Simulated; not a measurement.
# Te8Ir2Ag2, a composed functional: a self-consistent calculation at fixed positions

Program: an electronic-structure code (development build), plane waves with its own PAW datasets. The cell is a known structure type with other elements put in, then strained and with its atoms displaced. It was generated, and needn't be a real material.

## Input

Lengths are in Å, energies in eV and positions fractional. Keys for the starting density, mixing and convergence are left out.

```yaml
crystal:
  lattice:
    - [-2.981158, 0.030085, 7.993422]
    - [0.025445, 4.388932, 0.025727]
    - [-8.738795, -0.050777, -0.023154]
  atoms:
    - { symbol: Te, position: [0.000139, 0.035061, 0.70737] }
    - { symbol: Te, position: [0.489427, 0.063982, 0.807921] }
    - { symbol: Te, position: [0.031306, 0.956714, 0.304043] }
    - { symbol: Te, position: [0.506855, 0.988443, 0.235633] }
    - { symbol: Ir, position: [0.024362, 0.013148, 0.987533] }
    - { symbol: Ir, position: [0.514863, 0.000455, 0.513201] }
    - { symbol: Ag, position: [0.230744, 0.489254, 0.24101] }
    - { symbol: Ag, position: [0.732359, 0.594611, 0.746277] }
    - { symbol: Te, position: [0.219876, 0.488233, 0.942893] }
    - { symbol: Te, position: [0.259667, 0.475803, 0.491979] }
    - { symbol: Te, position: [0.764599, 0.597915, 0.079652] }
    - { symbol: Te, position: [0.765661, 0.60576, 0.424594] }
kpoints:
  mp_grid: { grid: [3, 4, 3], shift: [0.0, 0.5, 0.0] }
magnetization:
  spin_polarized: false
scf:
  occupations: { method: fermi_dirac }
  lower_state_search: "off"
hamiltonian:
  pseudopotentials: { kind: paw }
  xc: { exchange: rpw86, correlation: none }
basis:
  ecutwfc: 420
```

## Result

- Free energy: -94535.7570 eV per cell, -7877.9798 eV per atom (its zero depends on the PAW datasets)
- Energy extrapolated to zero smearing: -94535.6256 eV per cell
- Valence electrons: 200
- k-points at the start of the run: 18
- Spin: not polarised

Electrons near each atom are the smooth valence density's integral over a sphere (radii in Å: Te 1.40, Ir 1.40, Ag 1.40). The spheres may overlap, only waves up to 11 Å⁻¹ are summed, and the values aren't ionic charges.

| Atom | Electrons |
|---|---|
| Te 1 | 14.13 |
| Te 2 | 14.20 |
| Te 3 | 14.29 |
| Te 4 | 14.26 |
| Ir 5 | 15.98 |
| Ir 6 | 16.02 |
| Ag 7 | 18.52 |
| Ag 8 | 18.05 |
| Te 9 | 14.22 |
| Te 10 | 14.24 |
| Te 11 | 14.13 |
| Te 12 | 14.20 |

Long-wave Fourier components of the smooth valence density, as its integral over the cell times exp(-iG·r), in electrons:

| h k l | d, Å | Re | Im |
|---|---|---|---|
| 0 0 1 | 8.195 | -2.72 | -7.25 |
| 1 0 0 | 8.001 | 4.43 | -3.94 |
| 1 0 1 | 7.084 | 0.73 | -6.51 |
| 1 0 -1 | 4.933 | 34.3 | -0.49 |
| 0 1 0 | 4.388 | 1.24 | 14.9 |
| 1 0 2 | 4.303 | 14.1 | -5.37 |
| 2 0 1 | 4.218 | -3.71 | 4.52 |
| 0 0 2 | 4.098 | -10.8 | 13.0 |
| 2 0 0 | 4.000 | -4.53 | -15.3 |
| 0 1 -1 | 3.893 | -9.54 | -11.0 |
| 1 1 0 | 3.867 | -28.4 | 6.89 |
| 0 1 1 | 3.845 | 5.51 | 5.68 |
| 1 -1 0 | 3.829 | 21.1 | 0.25 |
| 1 -1 1 | 3.735 | 20.9 | 4.82 |

This state isn't known to be the ground state.
